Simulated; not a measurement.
# O8TaRb3, PBE: a self-consistent calculation at fixed positions

Program: an electronic-structure code (development build), plane waves with its own PAW datasets. The cell matches entry 1539332 of the Crystallography Open Database, at 0.992 times its volume per atom.

## Input

Lengths are in Å, energies in eV and positions fractional. Keys for the starting density, mixing and convergence are left out.

```yaml
crystal:
  lattice:
    - [-3.520014, 3.520014, 4.023585]
    - [3.520014, -3.520014, 4.023585]
    - [3.520014, 3.520014, -4.023585]
  atoms:
    - { symbol: O, position: [0.339, 0.339, 0.272] }
    - { symbol: O, position: [0.661, 0.933, 0.0] }
    - { symbol: O, position: [0.067, 0.067, 0.728] }
    - { symbol: O, position: [0.933, 0.661, 0.0] }
    - { symbol: Ta, position: [0.0, 0.0, 0.0] }
    - { symbol: Rb, position: [0.5, 0.5, 0.0] }
    - { symbol: O, position: [0.272, 0.272, 0.428] }
    - { symbol: O, position: [0.728, 0.156, 0.0] }
    - { symbol: O, position: [0.844, 0.844, 0.572] }
    - { symbol: O, position: [0.156, 0.728, 0.0] }
    - { symbol: Rb, position: [0.75, 0.25, 0.5] }
    - { symbol: Rb, position: [0.25, 0.75, 0.5] }
kpoints:
  mp_grid: { grid: [4, 4, 4], shift: [0.0, 0.0, 0.0] }
magnetization:
  spin_polarized: false
scf:
  occupations: { method: fermi_dirac }
  lower_state_search: "off"
hamiltonian:
  pseudopotentials: { kind: paw }
  xc: pbe
basis:
  ecutwfc: 420
```

## Result

- Free energy: -24269.3870 eV per cell, -2022.4489 eV per atom (its zero depends on the PAW datasets)
- Energy extrapolated to zero smearing: -24269.3870 eV per cell
- Valence electrons: 88
- k-points at the start of the run: 13
- Spin: not polarised

Electrons near each atom are the smooth valence density's integral over a sphere (radii in Å: O 0.95, Ta 1.40, Rb 1.40). The spheres may overlap, only waves up to 11 Å⁻¹ are summed, and the values aren't ionic charges.

| Atom | Electrons |
|---|---|
| O 1 | 5.78 |
| O 2 | 5.78 |
| O 3 | 5.78 |
| O 4 | 5.78 |
| Ta 5 | 11.28 |
| Rb 6 | 7.49 |
| O 7 | 5.75 |
| O 8 | 5.75 |
| O 9 | 5.75 |
| O 10 | 5.75 |
| Rb 11 | 7.51 |
| Rb 12 | 7.51 |

Long-wave Fourier components of the smooth valence density, as its integral over the cell times exp(-iG·r), in electrons:

| h k l | d, Å | Re | Im |
|---|---|---|---|
| 1 0 0 | 5.299 | 11.9 | 0.00 |
| 0 1 0 | 5.299 | 11.9 | 0.00 |
| 0 1 -1 | 5.299 | 11.9 | 0.00 |
| 1 0 -1 | 5.299 | 11.9 | 0.00 |
| 0 0 1 | 4.978 | 13.5 | 0.00 |
| 1 -1 0 | 4.978 | 13.5 | 0.00 |
| 1 1 -1 | 4.024 | 0.94 | 0.00 |
| 1 -1 1 | 3.520 | 2.70 | 0.00 |
| 1 -1 -1 | 3.520 | 2.70 | 0.00 |
| 1 1 0 | 3.129 | 14.0 | 16.9 |
| 0 2 -1 | 3.129 | 14.0 | -16.9 |
| 1 1 -2 | 3.129 | 14.0 | 16.9 |
| 2 0 -1 | 3.129 | 14.0 | -16.9 |
| 0 1 1 | 2.932 | -1.42 | 14.8 |

This state isn't known to be the ground state.
